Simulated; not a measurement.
# Ba2P2Pd2, r2SCAN: a self-consistent calculation at fixed positions

Program: an electronic-structure code (development build), plane waves with its own PAW datasets. The cell is a known structure type with other elements put in, then strained and with its atoms displaced. It was generated, and needn't be a real material.

## Input

Lengths are in Å, energies in eV and positions fractional. Keys for the starting density, mixing and convergence are left out.

```yaml
crystal:
  lattice:
    - [2.233564, 3.644618, 0.031145]
    - [-2.073243, 3.552057, -0.021747]
    - [0.103855, 0.010653, 8.4502]
  atoms:
    - { symbol: Ba, position: [0.912671, 0.045061, 0.9961] }
    - { symbol: Ba, position: [0.057101, 0.977365, 0.474291] }
    - { symbol: P, position: [0.320886, 0.409763, 0.208806] }
    - { symbol: P, position: [0.632475, 0.70089, 0.760122] }
    - { symbol: Pd, position: [0.323543, 0.399826, 0.765702] }
    - { symbol: Pd, position: [0.681688, 0.597531, 0.256142] }
kpoints:
  mp_grid: { grid: [5, 5, 2], shift: [0.5, 0.0, 0.5] }
magnetization:
  spin_polarized: false
scf:
  occupations: { method: gaussian, width: 0.0329 }
  lower_state_search: "off"
hamiltonian:
  pseudopotentials: { kind: paw }
  xc: r2scan
basis:
  ecutwfc: 500
```

## Result

- Free energy: -27422.5677 eV per cell, -4570.4279 eV per atom (its zero depends on the PAW datasets)
- Energy extrapolated to zero smearing: -27422.5676 eV per cell
- Valence electrons: 66
- k-points at the start of the run: 25
- Spin: not polarised

Electrons near each atom are the smooth valence density's integral over a sphere (radii in Å: Ba 1.40, P 1.39, Pd 1.40). The spheres may overlap, only waves up to 11 Å⁻¹ are summed, and the values aren't ionic charges.

| Atom | Electrons |
|---|---|
| Ba 1 | 7.56 |
| Ba 2 | 7.47 |
| P 3 | 5.12 |
| P 4 | 4.79 |
| Pd 5 | 17.53 |
| Pd 6 | 17.74 |

Long-wave Fourier components of the smooth valence density, as its integral over the cell times exp(-iG·r), in electrons:

| h k l | d, Å | Re | Im |
|---|---|---|---|
| 0 0 1 | 8.448 | 2.60 | -1.10 |
| 0 0 2 | 4.224 | -23.2 | 4.80 |
| 1 0 0 | 3.765 | -5.98 | 0.59 |
| 0 1 0 | 3.623 | -15.5 | 0.24 |
| 1 1 0 | 3.596 | 2.81 | 0.59 |
| 1 0 1 | 3.468 | 18.0 | 0.19 |
| 1 0 -1 | 3.411 | -19.9 | 3.16 |
| 0 1 -1 | 3.354 | -12.6 | -3.75 |
| 1 1 1 | 3.311 | -21.1 | 2.91 |
| 1 1 -1 | 3.307 | 20.5 | 5.29 |
| 0 1 1 | 3.306 | 10.2 | -2.13 |
| 1 0 2 | 2.843 | 17.1 | 0.28 |
| 0 0 3 | 2.816 | -2.84 | -1.05 |
| 1 0 -2 | 2.780 | 15.4 | 0.39 |

This state isn't known to be the ground state.
